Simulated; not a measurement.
# LuSi2Ru2, r2SCAN: a self-consistent calculation at fixed positions

Program: an electronic-structure code (development build), plane waves with its own PAW datasets. The cell matches entry 1538190 of the Crystallography Open Database, at 0.977 times its volume per atom.

## Input

Lengths are in Å, energies in eV and positions fractional. Keys for the starting density, mixing and convergence are left out.

```yaml
crystal:
  lattice:
    - [-2.0518268, 2.0518268, 4.67196551]
    - [2.0518268, -2.0518268, 4.67196551]
    - [2.0518268, 2.0518268, -4.67196551]
  atoms:
    - { symbol: Lu, position: [0.0, 0.0, 0.0] }
    - { symbol: Si, position: [0.378, 0.378, 0.0] }
    - { symbol: Si, position: [0.622, 0.622, 0.0] }
    - { symbol: Ru, position: [0.75, 0.25, 0.5] }
    - { symbol: Ru, position: [0.25, 0.75, 0.5] }
kpoints:
  mp_grid: { grid: [5, 5, 6], shift: [0.0, 0.0, 0.0] }
magnetization:
  spin_polarized: false
scf:
  occupations: { method: cold, width: 0.0303 }
  lower_state_search: "off"
hamiltonian:
  pseudopotentials: { kind: paw }
  xc: r2scan
basis:
  ecutwfc: 500
```

## Result

- Free energy: -27807.7746 eV per cell, -5561.5549 eV per atom (its zero depends on the PAW datasets)
- Energy extrapolated to zero smearing: -27807.7744 eV per cell
- Valence electrons: 65
- k-points at the start of the run: 48
- Spin: not polarised

Electrons near each atom are the smooth valence density's integral over a sphere (radii in Å: Lu 1.40, Si 1.40, Ru 1.40). The spheres may overlap, only waves up to 11 Å⁻¹ are summed, and the values aren't ionic charges.

| Atom | Electrons |
|---|---|
| Lu 1 | 22.84 |
| Si 2 | 4.15 |
| Si 3 | 4.15 |
| Ru 4 | 15.56 |
| Ru 5 | 15.56 |

Long-wave Fourier components of the smooth valence density, as its integral over the cell times exp(-iG·r), in electrons:

| h k l | d, Å | Re | Im |
|---|---|---|---|
| 1 1 -1 | 4.672 | -4.79 | 0.00 |
| 0 1 0 | 3.757 | 16.6 | 0.00 |
| 0 1 -1 | 3.757 | 16.6 | 0.00 |
| 1 0 0 | 3.757 | 16.6 | 0.00 |
| 1 0 -1 | 3.757 | 16.6 | 0.00 |
| 0 0 1 | 2.902 | 0.02 | 0.00 |
| 1 -1 0 | 2.902 | 0.02 | 0.00 |
| 1 2 -2 | 2.481 | 15.8 | 0.00 |
| 1 2 -1 | 2.481 | 15.8 | 0.00 |
| 2 1 -2 | 2.481 | 15.8 | 0.00 |
| 2 1 -1 | 2.481 | 15.8 | 0.00 |
| 0 2 -1 | 2.465 | 30.7 | 0.00 |
| 1 1 0 | 2.465 | 30.7 | 0.00 |
| 1 1 -2 | 2.465 | 30.7 | 0.00 |

This state isn't known to be the ground state.
